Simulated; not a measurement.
# Hf6F8, PBE: a self-consistent calculation at fixed positions

Program: an electronic-structure code (development build), plane waves with its own PAW datasets. The cell is a known structure type with other elements put in, at an estimated volume. It was generated, and needn't be a real material.

## Input

Lengths are in Å, energies in eV and positions fractional. Keys for the starting density, mixing and convergence are left out.

```yaml
crystal:
  lattice:
    - [-3.458008, 3.458008, 3.458008]
    - [3.458008, -3.458008, 3.458008]
    - [3.458008, 3.458008, -3.458008]
  atoms:
    - { symbol: Hf, position: [0.25, 0.625, 0.375] }
    - { symbol: Hf, position: [0.375, 0.25, 0.625] }
    - { symbol: Hf, position: [0.75, 0.875, 0.125] }
    - { symbol: Hf, position: [0.125, 0.75, 0.875] }
    - { symbol: Hf, position: [0.625, 0.375, 0.25] }
    - { symbol: Hf, position: [0.875, 0.125, 0.75] }
    - { symbol: F, position: [0.126, 0.126, 0.126] }
    - { symbol: F, position: [0.874, 0.5, 0.0] }
    - { symbol: F, position: [0.5, 0.0, 0.374] }
    - { symbol: F, position: [0.0, 0.874, 0.5] }
    - { symbol: F, position: [0.374, 0.5, 0.0] }
    - { symbol: F, position: [0.626, 0.626, 0.626] }
    - { symbol: F, position: [0.0, 0.374, 0.5] }
    - { symbol: F, position: [0.5, 0.0, 0.874] }
kpoints:
  mp_grid: { grid: [4, 4, 4], shift: [0.0, 0.0, 0.0] }
magnetization:
  spin_polarized: false
scf:
  occupations: { method: fermi_dirac }
  lower_state_search: "off"
hamiltonian:
  pseudopotentials: { kind: paw }
  xc: pbe
total_charge: 1
basis:
  ecutwfc: 420
```

## Result

- Free energy: -100807.4325 eV per cell, -7200.5309 eV per atom (its zero depends on the PAW datasets)
- Energy extrapolated to zero smearing: -100807.2516 eV per cell
- Valence electrons: 211
- k-points at the start of the run: 8
- Spin: not polarised

Electrons near each atom are the smooth valence density's integral over a sphere (radii in Å: Hf 1.40, F 0.96). The spheres may overlap, only waves up to 11 Å⁻¹ are summed, and the values aren't ionic charges.

| Atom | Electrons |
|---|---|
| Hf 1 | 24.11 |
| Hf 2 | 24.11 |
| Hf 3 | 24.11 |
| Hf 4 | 24.11 |
| Hf 5 | 24.11 |
| Hf 6 | 24.11 |
| F 7 | 6.76 |
| F 8 | 6.76 |
| F 9 | 6.76 |
| F 10 | 6.76 |
| F 11 | 6.76 |
| F 12 | 6.76 |
| F 13 | 6.76 |
| F 14 | 6.76 |

Long-wave Fourier components of the smooth valence density, as its integral over the cell times exp(-iG·r), in electrons:

| h k l | d, Å | Re | Im |
|---|---|---|---|
| 1 0 1 | 2.824 | 23.0 | 36.9 |
| 1 1 0 | 2.824 | 23.0 | 36.9 |
| 1 1 -2 | 2.824 | -23.0 | -36.9 |
| 2 0 -1 | 2.824 | 23.0 | -36.9 |
| 0 1 1 | 2.824 | 23.0 | 36.9 |
| 0 1 -2 | 2.824 | 23.0 | 36.9 |
| 0 2 -1 | 2.824 | -23.0 | 36.9 |
| 1 0 -2 | 2.824 | -23.0 | -36.9 |
| 1 -2 0 | 2.824 | 23.0 | 36.9 |
| 1 -2 1 | 2.824 | -23.0 | -36.9 |
| 2 -1 0 | 2.824 | -23.0 | 36.9 |
| 2 -1 -1 | 2.824 | -23.0 | 36.9 |
| 0 0 2 | 2.445 | -11.1 | 0.00 |
| 0 2 0 | 2.445 | -11.1 | 0.00 |

This state isn't known to be the ground state.
